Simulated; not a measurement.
# Co2Fe4O8, PBE +U: a self-consistent calculation at fixed positions

Program: an electronic-structure code (development build), plane waves with its own PAW datasets. The cell is a known structure type with other elements put in, at an estimated volume. It was generated, and needn't be a real material.

## Input

Lengths are in Å, energies in eV and positions fractional. Keys for the starting density, mixing and convergence are left out.

```yaml
crystal:
  lattice:
    - [0.0, 3.99345247, 3.99345247]
    - [3.99345247, 0.0, 3.99345247]
    - [3.99345247, 3.99345247, 0.0]
  atoms:
    - { symbol: Co, position: [0.0, 0.0, 0.0], spin: 3.0 }
    - { symbol: Co, position: [0.25, 0.25, 0.25], spin: 3.0 }
    - { symbol: Fe, position: [0.625, 0.625, 0.625], spin: 4.0 }
    - { symbol: Fe, position: [0.125, 0.625, 0.625], spin: 4.0 }
    - { symbol: Fe, position: [0.625, 0.625, 0.125], spin: 4.0 }
    - { symbol: Fe, position: [0.625, 0.125, 0.625], spin: 4.0 }
    - { symbol: O, position: [0.389, 0.389, 0.389], spin: 0.0 }
    - { symbol: O, position: [0.417, 0.861, 0.861], spin: 0.0 }
    - { symbol: O, position: [0.389, 0.389, 0.833], spin: 0.0 }
    - { symbol: O, position: [0.861, 0.417, 0.861], spin: 0.0 }
    - { symbol: O, position: [0.833, 0.389, 0.389], spin: 0.0 }
    - { symbol: O, position: [0.861, 0.861, 0.861], spin: 0.0 }
    - { symbol: O, position: [0.389, 0.833, 0.389], spin: 0.0 }
    - { symbol: O, position: [0.861, 0.861, 0.417], spin: 0.0 }
kpoints:
  mp_grid: { grid: [4, 4, 4], shift: [0.0, 0.0, 0.0] }
magnetization:
  spin_polarized: true
scf:
  occupations: { method: fermi_dirac }
hamiltonian:
  pseudopotentials: { kind: paw }
  xc: pbe
  hubbard:
    projectors: all-electron-ortho-atomic
    sites: [{ species: Co, l: d, u_eff: 6.73 }]
basis:
  ecutwfc: 420
```

## Result

- Free energy: -32705.5517 eV per cell, -2336.1108 eV per atom (its zero depends on the PAW datasets)
- Energy extrapolated to zero smearing: -32705.3825 eV per cell
- Valence electrons: 146
- k-points at the start of the run: 8
- Spin: collinear
- Total spin moment of the cell: about -2.0 μB

Electrons near each atom are the smooth valence density's integral over a sphere (radii in Å: Co 1.39, Fe 1.40, O 0.95). The spheres may overlap, only waves up to 11 Å⁻¹ are summed, and the values aren't ionic charges. The spin moments are the program's own, from other spheres that don't overlap.

| Atom | Electrons | Spin moment, μB |
|---|---|---|
| Co 1 | 16.94 | -2.44 |
| Co 2 | 16.94 | -2.44 |
| Fe 3 | 17.29 | 0.82 |
| Fe 4 | 17.29 | 0.82 |
| Fe 5 | 17.29 | 0.82 |
| Fe 6 | 17.29 | 0.82 |
| O 7 | 5.82 | -0.01 |
| O 8 | 5.82 | -0.01 |
| O 9 | 5.82 | -0.01 |
| O 10 | 5.82 | -0.01 |
| O 11 | 5.82 | -0.01 |
| O 12 | 5.82 | -0.01 |
| O 13 | 5.82 | -0.01 |
| O 14 | 5.82 | -0.01 |

Long-wave Fourier components of the smooth valence density, as its integral over the cell times exp(-iG·r), in electrons:

| h k l | d, Å | Re | Im |
|---|---|---|---|
| 0 1 0 | 4.611 | -8.57 | 8.57 |
| 1 0 0 | 4.611 | -8.57 | 8.57 |
| 0 0 1 | 4.611 | -8.57 | 8.57 |
| 1 1 1 | 4.611 | -8.57 | -8.57 |
| 0 1 -1 | 2.824 | 25.1 | 0.00 |
| 1 0 -1 | 2.824 | 25.1 | 0.00 |
| 1 -1 0 | 2.824 | 25.1 | 0.00 |
| 1 2 1 | 2.824 | 25.1 | 0.00 |
| 2 1 1 | 2.824 | 25.1 | 0.00 |
| 1 1 2 | 2.824 | 25.1 | 0.00 |
| 0 2 1 | 2.408 | 24.0 | 24.0 |
| 1 1 -1 | 2.408 | 24.0 | -24.0 |
| 1 2 0 | 2.408 | 24.0 | 24.0 |
| 1 -1 1 | 2.408 | 24.0 | -24.0 |

This state isn't known to be the ground state.
